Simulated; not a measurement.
# Nb2Br3N6, r2SCAN: a self-consistent calculation at fixed positions

Program: an electronic-structure code (development build), plane waves with its own PAW datasets. The cell is a known structure type with other elements put in, then strained and with its atoms displaced. It was generated, and needn't be a real material.

## Input

Lengths are in Å, energies in eV and positions fractional. Keys for the starting density, mixing and convergence are left out.

```yaml
crystal:
  lattice:
    - [-0.033578, 4.106825, 0.010237]
    - [4.052746, -0.033578, 0.106055]
    - [1.746988, 2.011277, -10.439769]
  atoms:
    - { symbol: Nb, position: [0.443543, 0.3994, 0.202442] }
    - { symbol: Nb, position: [0.605859, 0.591416, 0.79895] }
    - { symbol: Br, position: [0.981255, 0.961969, 0.012388] }
    - { symbol: Br, position: [0.84683, 0.859214, 0.348866] }
    - { symbol: Br, position: [0.184169, 0.155578, 0.650671] }
    - { symbol: "N", position: [0.275144, 0.247352, 0.409427] }
    - { symbol: "N", position: [0.692284, 0.712919, 0.593975] }
    - { symbol: "N", position: [0.928508, 0.363612, 0.157578] }
    - { symbol: "N", position: [0.371154, 0.909112, 0.175507] }
    - { symbol: "N", position: [0.092005, 0.583108, 0.836294] }
    - { symbol: "N", position: [0.63315, 0.086135, 0.828377] }
kpoints:
  mp_grid: { grid: [5, 5, 2], shift: [0.0, 0.0, 0.5] }
magnetization:
  spin_polarized: false
scf:
  occupations: { method: gaussian, width: 0.2873 }
  lower_state_search: "off"
hamiltonian:
  pseudopotentials: { kind: paw }
  xc: r2scan
basis:
  ecutwfc: 500
```

## Result

- Free energy: -19800.3066 eV per cell, -1800.0279 eV per atom (its zero depends on the PAW datasets)
- Energy extrapolated to zero smearing: -19800.1381 eV per cell
- Valence electrons: 77
- k-points at the start of the run: 25
- Spin: not polarised

Electrons near each atom are the smooth valence density's integral over a sphere (radii in Å: Nb 1.40, Br 1.40, N 1.02). The spheres may overlap, only waves up to 11 Å⁻¹ are summed, and the values aren't ionic charges.

| Atom | Electrons |
|---|---|
| Nb 1 | 11.51 |
| Nb 2 | 11.54 |
| Br 3 | 5.83 |
| Br 4 | 5.78 |
| Br 5 | 5.76 |
| N 6 | 4.34 |
| N 7 | 4.35 |
| N 8 | 4.72 |
| N 9 | 4.72 |
| N 10 | 4.68 |
| N 11 | 4.72 |

Long-wave Fourier components of the smooth valence density, as its integral over the cell times exp(-iG·r), in electrons:

| h k l | d, Å | Re | Im |
|---|---|---|---|
| 0 0 1 | 10.487 | 7.61 | -0.39 |
| 0 0 2 | 5.244 | -20.1 | -0.74 |
| 1 0 0 | 4.034 | -7.15 | 1.83 |
| 1 0 1 | 4.026 | -7.80 | 1.47 |
| 0 1 0 | 4.013 | -5.24 | -0.69 |
| 0 1 1 | 3.938 | -10.9 | -1.59 |
| 0 1 -1 | 3.584 | 6.06 | 2.38 |
| 1 0 -1 | 3.549 | 8.08 | 1.47 |
| 1 0 2 | 3.532 | 8.21 | -0.10 |
| 0 0 3 | 3.496 | -15.8 | -0.78 |
| 0 1 2 | 3.428 | 6.59 | 0.97 |
| 0 1 -2 | 2.991 | 12.5 | 1.02 |
| 1 0 -2 | 2.943 | 13.8 | -1.72 |
| 1 0 3 | 2.926 | 12.5 | -3.50 |

This state isn't known to be the ground state.
